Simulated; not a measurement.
# Ag3Ca3As3Al3C3Pd3, r2SCAN: a self-consistent calculation at fixed positions

Program: an electronic-structure code (development build), plane waves with its own PAW datasets. The cell is a stack of two films. It was generated, and needn't be a real material.

## Input

Lengths are in Å, energies in eV and positions fractional. Keys for the starting density, mixing and convergence are left out.

```yaml
crystal:
  lattice:
    - [6.967329, -0.268909, -0.117448]
    - [3.229354, 5.965973, 0.110867]
    - [-0.141662, 0.216298, 8.056551]
  atoms:
    - { symbol: Ag, position: [0.941457, 0.247667, 0.142826] }
    - { symbol: Ag, position: [0.704479, 0.008338, 0.142377] }
    - { symbol: Ag, position: [0.493703, 0.51361, 0.14557] }
    - { symbol: Ca, position: [0.325038, 0.280591, 0.42446] }
    - { symbol: Ca, position: [0.699893, 0.725523, 0.418822] }
    - { symbol: Ca, position: [0.094774, 0.868194, 0.425896] }
    - { symbol: As, position: [0.380923, 0.938728, 0.135165] }
    - { symbol: As, position: [0.03154, 0.603582, 0.145867] }
    - { symbol: As, position: [0.726969, 0.281176, 0.430242] }
    - { symbol: Al, position: [0.451103, 0.13842, 0.942918] }
    - { symbol: Al, position: [0.855732, 0.600437, 0.690844] }
    - { symbol: Al, position: [0.156658, 0.740523, 0.757781] }
    - { symbol: C, position: [0.68217, 0.042043, 0.641087] }
    - { symbol: C, position: [0.62786, 0.41632, 0.866484] }
    - { symbol: C, position: [0.111351, 0.153393, 0.689062] }
    - { symbol: Pd, position: [0.191203, 0.410154, 0.850933], spin: 1.0 }
    - { symbol: Pd, position: [0.512662, 0.82041, 0.784382], spin: 1.0 }
    - { symbol: Pd, position: [0.899979, 0.071632, 0.922999], spin: 1.0 }
kpoints:
  mp_grid: { grid: [3, 3, 3], shift: [0.5, 0.0, 0.0] }
magnetization:
  spin_polarized: true
scf:
  occupations: { method: gaussian, width: 0.0288 }
hamiltonian:
  pseudopotentials: { kind: paw }
  xc: r2scan
basis:
  ecutwfc: 500
```

## Result

- Free energy: -66189.4760 eV per cell, -3677.1931 eV per atom (its zero depends on the PAW datasets)
- Energy extrapolated to zero smearing: -66189.4748 eV per cell
- Valence electrons: 207
- k-points at the start of the run: 14
- Spin: collinear

Electrons near each atom are the smooth valence density's integral over a sphere (radii in Å: Ag 1.40, Ca 1.40, As 1.40, Al 1.40, C 1.06, Pd 1.40). The spheres may overlap, only waves up to 11 Å⁻¹ are summed, and the values aren't ionic charges. The spin moments are the program's own, from other spheres that don't overlap.

| Atom | Electrons | Spin moment, μB |
|---|---|---|
| Ag 1 | 18.32 | 0.01 |
| Ag 2 | 18.52 | 0.01 |
| Ag 3 | 18.06 | 0.03 |
| Ca 4 | 8.40 | 0.02 |
| Ca 5 | 8.66 | 0.02 |
| Ca 6 | 8.49 | 0.01 |
| As 7 | 14.30 | 0.01 |
| As 8 | 14.00 | 0.02 |
| As 9 | 14.02 | 0.03 |
| Al 10 | 3.27 | 0.00 |
| Al 11 | 2.24 | 0.03 |
| Al 12 | 2.17 | 0.01 |
| C 13 | 3.19 | -0.20 |
| C 14 | 3.17 | 0.59 |
| C 15 | 3.16 | 0.22 |
| Pd 16 | 17.67 | 0.04 |
| Pd 17 | 17.31 | 0.03 |
| Pd 18 | 17.52 | 0.07 |

Long-wave Fourier components of the smooth valence density, as its integral over the cell times exp(-iG·r), in electrons:

| h k l | d, Å | Re | Im |
|---|---|---|---|
| 0 0 1 | 8.044 | 43.3 | -29.6 |
| 1 0 0 | 6.248 | -1.99 | 17.8 |
| 0 1 0 | 6.080 | 11.9 | -15.3 |
| 1 1 0 | 5.837 | 7.72 | -0.36 |
| 1 0 -1 | 5.072 | -9.09 | -1.61 |
| 0 1 1 | 4.978 | -1.68 | -1.49 |
| 1 0 1 | 4.808 | 22.4 | -4.57 |
| 0 1 -1 | 4.732 | 10.9 | -6.71 |
| 1 1 -1 | 4.727 | -2.56 | 16.1 |
| 1 1 1 | 4.723 | 6.27 | -15.0 |
| 0 0 2 | 4.022 | -8.98 | -12.2 |
| 1 -1 0 | 3.628 | -8.57 | 43.8 |
| 2 1 0 | 3.474 | 5.32 | 40.2 |
| 1 0 -2 | 3.470 | 6.67 | 4.17 |

This state isn't known to be the ground state.
